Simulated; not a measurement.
# Cl8Re2, PBEsol: a self-consistent calculation at fixed positions

Program: an electronic-structure code (development build), plane waves with its own PAW datasets. The cell is a known structure type with other elements put in, at an estimated volume. It was generated, and needn't be a real material.

## Input

Lengths are in Å, energies in eV and positions fractional. Keys for the starting density, mixing and convergence are left out.

```yaml
crystal:
  lattice:
    - [-4.093618, 4.093618, 3.6914]
    - [4.093618, -4.093618, 3.6914]
    - [4.093618, 4.093618, -3.6914]
  atoms:
    - { symbol: Cl, position: [0.361, 0.804, 0.557] }
    - { symbol: Cl, position: [0.804, 0.747, 0.443] }
    - { symbol: Cl, position: [0.747, 0.804, 0.943] }
    - { symbol: Cl, position: [0.804, 0.361, 0.057] }
    - { symbol: Cl, position: [0.639, 0.196, 0.443] }
    - { symbol: Cl, position: [0.196, 0.639, 0.943] }
    - { symbol: Cl, position: [0.253, 0.196, 0.057] }
    - { symbol: Cl, position: [0.196, 0.253, 0.557] }
    - { symbol: Re, position: [0.125, 0.875, 0.25] }
    - { symbol: Re, position: [0.875, 0.125, 0.75] }
kpoints:
  mp_grid: { grid: [4, 4, 3], shift: [0.0, 0.0, 0.0] }
magnetization:
  spin_polarized: false
scf:
  occupations: { method: tetrahedron }
  lower_state_search: "off"
hamiltonian:
  pseudopotentials: { kind: paw }
  xc: pbesol
basis:
  ecutwfc: 420
```

## Result

- Free energy: -29960.3172 eV per cell, -2996.0317 eV per atom (its zero depends on the PAW datasets)
- Valence electrons: 86
- k-points at the start of the run: 17
- Spin: not polarised

Electrons near each atom are the smooth valence density's integral over a sphere (radii in Å: Cl 1.28, Re 1.40). The spheres may overlap, only waves up to 11 Å⁻¹ are summed, and the values aren't ionic charges.

| Atom | Electrons |
|---|---|
| Cl 1 | 6.07 |
| Cl 2 | 6.07 |
| Cl 3 | 6.07 |
| Cl 4 | 6.07 |
| Cl 5 | 6.07 |
| Cl 6 | 6.07 |
| Cl 7 | 6.07 |
| Cl 8 | 6.07 |
| Re 9 | 12.98 |
| Re 10 | 12.98 |

Long-wave Fourier components of the smooth valence density, as its integral over the cell times exp(-iG·r), in electrons:

| h k l | d, Å | Re | Im |
|---|---|---|---|
| 0 1 0 | 5.483 | 17.1 | 0.00 |
| 0 1 -1 | 5.483 | -17.1 | 0.00 |
| 1 0 0 | 5.483 | 17.1 | 0.00 |
| 1 0 -1 | 5.483 | 17.1 | 0.00 |
| 1 -1 1 | 4.094 | -25.1 | 0.00 |
| 1 -1 -1 | 4.094 | 25.1 | 0.00 |
| 0 1 1 | 3.280 | 3.44 | 0.00 |
| 0 1 -2 | 3.280 | -3.43 | 0.00 |
| 1 0 1 | 3.280 | -3.44 | 0.00 |
| 1 0 -2 | 3.280 | -3.43 | 0.00 |
| 1 -2 0 | 3.280 | -3.43 | 0.00 |
| 1 -2 1 | 3.280 | -3.43 | 0.00 |
| 2 -1 0 | 3.280 | -3.43 | 0.00 |
| 2 -1 -1 | 3.280 | 3.43 | 0.00 |

This state isn't known to be the ground state.
